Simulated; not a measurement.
# Ti3Se3, a composed functional: a self-consistent calculation at fixed positions

Program: an electronic-structure code (development build), plane waves with its own PAW datasets. The cell is a known structure type with other elements put in, at an estimated volume. It was generated, and needn't be a real material.

## Input

Lengths are in Å, energies in eV and positions fractional. Keys for the starting density, mixing and convergence are left out.

```yaml
crystal:
  lattice:
    - [3.52725987, 0.0, 0.0]
    - [-1.76362993, 3.05469851, 0.0]
    - [-1.76362993, 1.01822954, 9.10288051]
  atoms:
    - { symbol: Ti, position: [0.5, 0.5, 0.5], spin: 1.0 }
    - { symbol: Ti, position: [0.378, 0.622, 0.134], spin: 1.0 }
    - { symbol: Ti, position: [0.622, 0.378, 0.866], spin: 1.0 }
    - { symbol: Se, position: [0.0, 0.0, 0.0] }
    - { symbol: Se, position: [0.226, 0.774, 0.678] }
    - { symbol: Se, position: [0.774, 0.226, 0.322] }
kpoints:
  mp_grid: { grid: [6, 6, 2], shift: [0, 0, 0] }
magnetization:
  spin_polarized: true
scf:
  occupations: { method: methfessel_paxton, width: 0.0287 }
hamiltonian:
  pseudopotentials: { kind: paw }
  xc:
    exchange: pbe
    correlation: pbe
    exx: { coeff: 0.153, omega: 0.242 }
basis:
  ecutwfc: 420
```

## Result

- Free energy: -23913.2452 eV per cell, -3985.5409 eV per atom (its zero depends on the PAW datasets)
- Energy extrapolated to zero smearing: -23913.2453 eV per cell
- Valence electrons: 84
- k-points at the start of the run: 26
- Spin: collinear
- Total spin moment of the cell: about 1.0 μB

Electrons near each atom are the smooth valence density's integral over a sphere (radii in Å: Ti 1.40, Se 1.40). The spheres may overlap, only waves up to 11 Å⁻¹ are summed, and the values aren't ionic charges. The spin moments are the program's own, from other spheres that don't overlap.

| Atom | Electrons | Spin moment, μB |
|---|---|---|
| Ti 1 | 10.94 | 0.45 |
| Ti 2 | 11.29 | 0.15 |
| Ti 3 | 11.29 | 0.15 |
| Se 4 | 15.89 | 0.00 |
| Se 5 | 15.34 | -0.01 |
| Se 6 | 15.34 | -0.01 |

Long-wave Fourier components of the smooth valence density, as its integral over the cell times exp(-iG·r), in electrons:

| h k l | d, Å | Re | Im |
|---|---|---|---|
| 0 0 1 | 9.103 | 5.64 | 0.00 |
| 0 0 2 | 4.551 | 4.16 | 0.00 |
| 0 1 0 | 3.036 | -3.69 | 0.00 |
| 1 0 0 | 3.036 | -3.69 | 0.00 |
| 1 -1 -1 | 3.036 | -3.68 | 0.00 |
| 0 0 3 | 3.034 | 13.2 | 0.00 |
| 0 1 1 | 2.981 | -2.11 | 0.00 |
| 1 -1 0 | 2.981 | -2.11 | 0.00 |
| 1 0 -1 | 2.981 | -2.11 | 0.00 |
| 1 0 1 | 2.788 | 20.5 | 0.00 |
| 0 1 -1 | 2.788 | 20.5 | 0.00 |
| 1 -1 -2 | 2.788 | 20.5 | 0.00 |
| 0 1 2 | 2.666 | 27.3 | 0.00 |
| 1 0 -2 | 2.666 | 27.3 | 0.00 |

This state isn't known to be the ground state.
